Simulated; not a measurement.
# RuZr2Ge3, PBE with spin-orbit coupling: a self-consistent calculation at fixed positions

Program: an electronic-structure code (development build), plane waves with its own PAW datasets. The cell is a known structure type with other elements put in, at an estimated volume. It was generated, and needn't be a real material.

## Input

Lengths are in Å, energies in eV and positions fractional. Keys for the starting density, mixing and convergence are left out.

```yaml
crystal:
  lattice:
    - [3.575549, 0.0, 0.0]
    - [0.0, 3.575549, 0.0]
    - [0.0, 0.0, 7.891815]
  atoms:
    - { symbol: Ru, position: [0.0, 0.0, 0.0] }
    - { symbol: Zr, position: [0.0, 0.5, 0.7365] }
    - { symbol: Zr, position: [0.5, 0.0, 0.2635] }
    - { symbol: Ge, position: [0.5, 0.5, 0.0] }
    - { symbol: Ge, position: [0.0, 0.5, 0.3835] }
    - { symbol: Ge, position: [0.5, 0.0, 0.6165] }
kpoints:
  mp_grid: { grid: [5, 5, 3], shift: [0.5, 0.5, 0.0] }
magnetization:
  noncollinear: true
  spin_orbit: true
scf:
  occupations: { method: fermi_dirac }
hamiltonian:
  pseudopotentials: { kind: paw_fr }
  xc: pbe
basis:
  ecutwfc: 420
```

## Result

- Free energy: -27135.4579 eV per cell, -4522.5763 eV per atom (its zero depends on the PAW datasets)
- Energy extrapolated to zero smearing: -27135.3588 eV per cell
- Valence electrons: 82
- k-points at the start of the run: 12
- Spin: spinor wavefunctions, with every site's spin moment under 0.01 μB

Electrons near each atom are the smooth valence density's integral over a sphere (radii in Å: Ru 1.40, Zr 1.40, Ge 1.40). The spheres may overlap, only waves up to 11 Å⁻¹ are summed, and the values aren't ionic charges.

| Atom | Electrons |
|---|---|
| Ru 1 | 15.38 |
| Zr 2 | 10.33 |
| Zr 3 | 10.33 |
| Ge 4 | 13.43 |
| Ge 5 | 13.19 |
| Ge 6 | 13.19 |

Long-wave Fourier components of the smooth valence density, as its integral over the cell times exp(-iG·r), in electrons:

| h k l | d, Å | Re | Im |
|---|---|---|---|
| 0 0 1 | 7.892 | 6.55 | 0.00 |
| 0 0 2 | 3.946 | 9.85 | 0.00 |
| 0 1 0 | 3.575 | 0.51 | 0.00 |
| 1 0 0 | 3.575 | 0.51 | 0.00 |
| 0 1 1 | 3.257 | 0.28 | 0.58 |
| 0 1 -1 | 3.257 | 0.28 | -0.58 |
| 1 0 1 | 3.257 | 0.28 | -0.58 |
| 1 0 -1 | 3.257 | 0.28 | 0.58 |
| 0 1 2 | 2.650 | -0.41 | -16.2 |
| 0 1 -2 | 2.650 | -0.41 | 16.2 |
| 1 0 2 | 2.650 | -0.41 | 16.2 |
| 1 0 -2 | 2.650 | -0.41 | -16.2 |
| 0 0 3 | 2.631 | 30.4 | 0.00 |
| 1 1 0 | 2.528 | -9.95 | 0.00 |

This state isn't known to be the ground state.
